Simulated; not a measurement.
# Sr2GaO4, PBE: a self-consistent calculation at fixed positions

Program: an electronic-structure code (development build), plane waves with its own PAW datasets. The cell is a known structure type with other elements put in, at an estimated volume. It was generated, and needn't be a real material.

## Input

Lengths are in Å, energies in eV and positions fractional. Keys for the starting density, mixing and convergence are left out.

```yaml
crystal:
  lattice:
    - [0.0, 3.92154, 0.0]
    - [3.92154, 0.0, 0.0]
    - [1.96077, 1.96077, -6.433919]
  atoms:
    - { symbol: Sr, position: [0.3538, 0.3538, 0.2924] }
    - { symbol: Sr, position: [0.6462, 0.6462, 0.7076] }
    - { symbol: Ga, position: [0.0, 0.0, 0.0] }
    - { symbol: O, position: [0.5, 0.0, 0.0] }
    - { symbol: O, position: [0.0, 0.5, 0.0] }
    - { symbol: O, position: [0.163, 0.163, 0.674] }
    - { symbol: O, position: [0.837, 0.837, 0.326] }
kpoints:
  mp_grid: { grid: [5, 5, 3], shift: [0.0, 0.0, 0.0] }
magnetization:
  spin_polarized: false
scf:
  occupations: { method: fermi_dirac }
  lower_state_search: "off"
hamiltonian:
  pseudopotentials: { kind: paw }
  xc: pbe
basis:
  ecutwfc: 420
```

## Result

- Free energy: -13146.7372 eV per cell, -1878.1053 eV per atom (its zero depends on the PAW datasets)
- Energy extrapolated to zero smearing: -13146.6319 eV per cell
- Valence electrons: 57
- k-points at the start of the run: 24
- Spin: not polarised

Electrons near each atom are the smooth valence density's integral over a sphere (radii in Å: Sr 1.40, Ga 1.40, O 0.95). The spheres may overlap, only waves up to 11 Å⁻¹ are summed, and the values aren't ionic charges.

| Atom | Electrons |
|---|---|
| Sr 1 | 8.06 |
| Sr 2 | 8.06 |
| Ga 3 | 12.84 |
| O 4 | 5.67 |
| O 5 | 5.67 |
| O 6 | 5.57 |
| O 7 | 5.57 |

Long-wave Fourier components of the smooth valence density, as its integral over the cell times exp(-iG·r), in electrons:

| h k l | d, Å | Re | Im |
|---|---|---|---|
| 0 0 1 | 6.434 | 13.6 | 0.00 |
| 0 1 0 | 3.751 | 8.12 | 0.00 |
| 0 1 1 | 3.751 | 8.12 | 0.00 |
| 1 0 0 | 3.751 | 8.12 | 0.00 |
| 1 0 1 | 3.751 | 8.12 | 0.00 |
| 0 0 2 | 3.217 | 4.51 | 0.00 |
| 0 1 2 | 2.894 | 8.22 | 0.00 |
| 0 1 -1 | 2.894 | 8.22 | 0.00 |
| 1 0 2 | 2.894 | 8.22 | 0.00 |
| 1 0 -1 | 2.894 | 8.22 | 0.00 |
| 1 1 1 | 2.773 | 17.1 | 0.00 |
| 1 -1 0 | 2.773 | 17.1 | 0.00 |
| 1 1 0 | 2.546 | -5.44 | 0.00 |
| 1 1 2 | 2.546 | -5.44 | 0.00 |

This state isn't known to be the ground state.
